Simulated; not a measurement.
# I2Zn2O8H2, a composed functional: a self-consistent calculation at fixed positions

Program: an electronic-structure code (development build), plane waves with its own PAW datasets. The cell is strained, with displaced atoms. It was generated, and needn't be a real material.

## Input

Lengths are in Å, energies in eV and positions fractional. Keys for the starting density, mixing and convergence are left out.

```yaml
crystal:
  lattice:
    - [4.514121, -0.038646, 0.021994]
    - [2.303498, -5.575117, 0.008122]
    - [-0.027746, -0.003256, -6.134345]
  atoms:
    - { symbol: I, position: [0.771886, 0.390053, 0.643343] }
    - { symbol: I, position: [0.155799, 0.619214, 0.141647] }
    - { symbol: Zn, position: [0.457487, 0.006591, 0.89719] }
    - { symbol: Zn, position: [0.482357, 0.995544, 0.399973] }
    - { symbol: O, position: [0.691952, 0.109628, 0.645763] }
    - { symbol: O, position: [0.816346, 0.883762, 0.142194] }
    - { symbol: O, position: [0.025793, 0.316036, 0.433012] }
    - { symbol: O, position: [0.349965, 0.6859, 0.935858] }
    - { symbol: O, position: [0.574848, 0.316663, 0.426073] }
    - { symbol: O, position: [0.895566, 0.677116, 0.927907] }
    - { symbol: O, position: [0.20624, 0.174017, 0.145487] }
    - { symbol: O, position: [0.381176, 0.818845, 0.643632] }
    - { symbol: H, position: [0.045537, 0.329707, 0.137852] }
    - { symbol: H, position: [0.36729, 0.668848, 0.636442] }
kpoints:
  mp_grid: { grid: [4, 3, 3], shift: [0.5, 0.5, 0.5] }
magnetization:
  spin_polarized: false
scf:
  occupations: { method: fermi_dirac, width: 0.0473 }
  lower_state_search: "off"
hamiltonian:
  pseudopotentials: { kind: paw }
  xc: { exchange: slater, correlation: pbe }
basis:
  ecutwfc: 420
```

## Result

- Free energy: -25402.5266 eV per cell, -1814.4662 eV per atom (its zero depends on the PAW datasets)
- Energy extrapolated to zero smearing: -25402.5195 eV per cell
- Valence electrons: 108
- k-points at the start of the run: 18
- Spin: not polarised

Electrons near each atom are the smooth valence density's integral over a sphere (radii in Å: I 1.40, Zn 1.40, O 0.95, H 0.66). The spheres may overlap, only waves up to 11 Å⁻¹ are summed, and the values aren't ionic charges.

| Atom | Electrons |
|---|---|
| I 1 | 16.73 |
| I 2 | 17.20 |
| Zn 3 | 11.68 |
| Zn 4 | 11.67 |
| O 5 | 5.72 |
| O 6 | 5.85 |
| O 7 | 5.88 |
| O 8 | 5.89 |
| O 9 | 5.82 |
| O 10 | 5.89 |
| O 11 | 5.83 |
| O 12 | 5.83 |
| H 13 | 1.16 |
| H 14 | 1.18 |

Long-wave Fourier components of the smooth valence density, as its integral over the cell times exp(-iG·r), in electrons:

| h k l | d, Å | Re | Im |
|---|---|---|---|
| 0 0 1 | 6.134 | 0.13 | 0.14 |
| 0 1 0 | 5.555 | 3.37 | 0.67 |
| 1 1 0 | 4.207 | -10.9 | -1.03 |
| 1 0 0 | 4.157 | -10.7 | -0.81 |
| 0 1 1 | 4.120 | 2.11 | 23.9 |
| 0 1 -1 | 4.115 | -1.96 | 24.5 |
| 1 1 -1 | 3.483 | -24.7 | 5.10 |
| 1 0 -1 | 3.456 | 24.4 | -5.92 |
| 1 1 1 | 3.456 | 7.82 | 24.1 |
| 1 0 1 | 3.427 | -5.48 | -26.5 |
| 0 0 2 | 3.067 | 7.62 | -8.10 |
| 1 2 0 | 2.887 | -34.7 | 0.05 |
| 1 -1 0 | 2.840 | -34.3 | -2.44 |
| 0 2 0 | 2.778 | 3.07 | -0.69 |

This state isn't known to be the ground state.
